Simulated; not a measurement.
# IFeGe3, a composed functional: a self-consistent calculation at fixed positions

Program: an electronic-structure code (development build), plane waves with its own PAW datasets. The cell is a known structure type with other elements put in, at an estimated volume. It was generated, and needn't be a real material.

## Input

Lengths are in Å, energies in eV and positions fractional. Keys for the starting density, mixing and convergence are left out.

```yaml
crystal:
  lattice:
    - [0.0, 4.529726, 0.0]
    - [4.529726, 0.0, 0.0]
    - [2.264863, 2.264863, -5.173288]
  atoms:
    - { symbol: I, position: [0.0, 0.0, 0.0] }
    - { symbol: Fe, position: [0.6636, 0.6636, 0.6728] }
    - { symbol: Ge, position: [0.43307, 0.43307, 0.13386] }
    - { symbol: Ge, position: [0.75686, 0.25686, 0.48628] }
    - { symbol: Ge, position: [0.25686, 0.75686, 0.48628] }
kpoints:
  mp_grid: { grid: [4, 4, 4], shift: [0.0, 0.0, 0.5] }
magnetization:
  spin_polarized: false
scf:
  occupations: { method: fermi_dirac }
  lower_state_search: "off"
hamiltonian:
  pseudopotentials: { kind: paw }
  xc:
    exchange: { pbe: { weight: 1.0, kappa: 0.61, mu: 0.2742 } }
    correlation: pbe
basis:
  ecutwfc: 420
```

## Result

- Free energy: -24993.0105 eV per cell, -4998.6021 eV per atom (its zero depends on the PAW datasets)
- Energy extrapolated to zero smearing: -24992.9246 eV per cell
- Valence electrons: 75
- k-points at the start of the run: 11
- Spin: not polarised

Electrons near each atom are the smooth valence density's integral over a sphere (radii in Å: I 1.40, Fe 1.40, Ge 1.40). The spheres may overlap, only waves up to 11 Å⁻¹ are summed, and the values aren't ionic charges.

| Atom | Electrons |
|---|---|
| I 1 | 14.91 |
| Fe 2 | 15.75 |
| Ge 3 | 12.75 |
| Ge 4 | 12.79 |
| Ge 5 | 12.79 |

Long-wave Fourier components of the smooth valence density, as its integral over the cell times exp(-iG·r), in electrons:

| h k l | d, Å | Re | Im |
|---|---|---|---|
| 0 0 1 | 5.173 | -8.64 | 1.49 |
| 0 1 0 | 4.149 | -4.49 | 6.82 |
| 0 1 1 | 4.149 | -4.49 | -6.82 |
| 1 0 0 | 4.149 | -4.49 | 6.82 |
| 1 0 1 | 4.149 | -4.49 | -6.82 |
| 1 1 1 | 3.203 | 12.6 | 0.00 |
| 1 -1 0 | 3.203 | 12.6 | 0.00 |
| 0 1 2 | 2.744 | 17.4 | 8.09 |
| 0 1 -1 | 2.744 | 17.4 | -8.09 |
| 1 0 2 | 2.744 | 17.4 | 8.09 |
| 1 0 -1 | 2.744 | 17.4 | -8.09 |
| 1 1 0 | 2.723 | 28.4 | -4.36 |
| 1 1 2 | 2.723 | 28.4 | 4.36 |
| 1 -1 1 | 2.723 | 28.4 | 4.36 |

This state isn't known to be the ground state.
